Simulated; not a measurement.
# OsO3, a composed functional: a self-consistent calculation at fixed positions

Program: an electronic-structure code (development build), plane waves with its own PAW datasets. The system is an isolated atom, molecule or cluster in a periodic box.

## Input

Lengths are in Å, energies in eV and positions fractional. Keys for the starting density, mixing and convergence are left out.

```yaml
crystal:
  lattice:
    - [11.5857, 0.0, 0.0]
    - [0.0, 11.5857, 0.0]
    - [0.0, 0.0, 11.5857]
  atoms:
    - { symbol: Os, position: [0.5, 0.5, 0.5], spin: 2 }
    - { symbol: O, position: [0.648490127, 0.5, 0.561002241] }
    - { symbol: O, position: [0.425754937, 0.628596222, 0.561002241] }
    - { symbol: O, position: [0.425754937, 0.371403778, 0.561002241] }
kpoints:
  mp_grid: { grid: [1, 1, 1], shift: [0, 0, 0] }
magnetization:
  spin_polarized: true
scf:
  occupations: { method: fermi_dirac, width: 0.0103 }
hamiltonian:
  pseudopotentials: { kind: paw }
  xc:
    exchange: pbe
    correlation: pbe
    exx: [{ coeff: 0.353, omega: 0.798 }, { coeff: 0.111 }]
basis:
  ecutwfc: 420
```

## Result

- Free energy: -13077.2974 eV per cell, -3269.3243 eV per atom (its zero depends on the PAW datasets)
- Energy extrapolated to zero smearing: -13077.2974 eV per cell
- Valence electrons: 34
- k-points at the start of the run: 1
- Spin: collinear
- Total spin moment of the cell: about 0.0 μB

Electrons near each atom are the smooth valence density's integral over a sphere (radii in Å: Os 1.40, O 0.95). The spheres may overlap, only waves up to 11 Å⁻¹ are summed, and the values aren't ionic charges. The spin moments are the program's own, from other spheres that don't overlap.

| Atom | Electrons | Spin moment, μB |
|---|---|---|
| Os 1 | 15.06 | 0.06 |
| O 2 | 5.47 | 0.45 |
| O 3 | 5.47 | -0.28 |
| O 4 | 5.47 | -0.28 |

Long-wave Fourier components of the smooth valence density, as its integral over the cell times exp(-iG·r), in electrons:

| h k l | d, Å | Re | Im |
|---|---|---|---|
| 0 0 1 | 11.586 | -31.6 | 6.85 |
| 0 1 0 | 11.586 | -29.1 | 0.00 |
| 1 0 0 | 11.586 | -29.1 | -0.60 |
| 0 1 1 | 8.192 | 27.1 | -5.30 |
| 0 1 -1 | 8.192 | 27.1 | 5.30 |
| 1 0 1 | 8.192 | 27.3 | -4.76 |
| 1 0 -1 | 8.192 | 26.9 | 5.84 |
| 1 1 0 | 8.192 | 24.9 | -1.07 |
| 1 -1 0 | 8.192 | 24.9 | -1.07 |
| 1 1 1 | 6.689 | -22.9 | 4.94 |
| 1 1 -1 | 6.689 | -23.7 | -3.00 |
| 1 -1 1 | 6.689 | -22.9 | 4.94 |
| 1 -1 -1 | 6.689 | -23.7 | -3.00 |
| 0 0 2 | 5.793 | 25.1 | -11.8 |

This state isn't known to be the ground state.
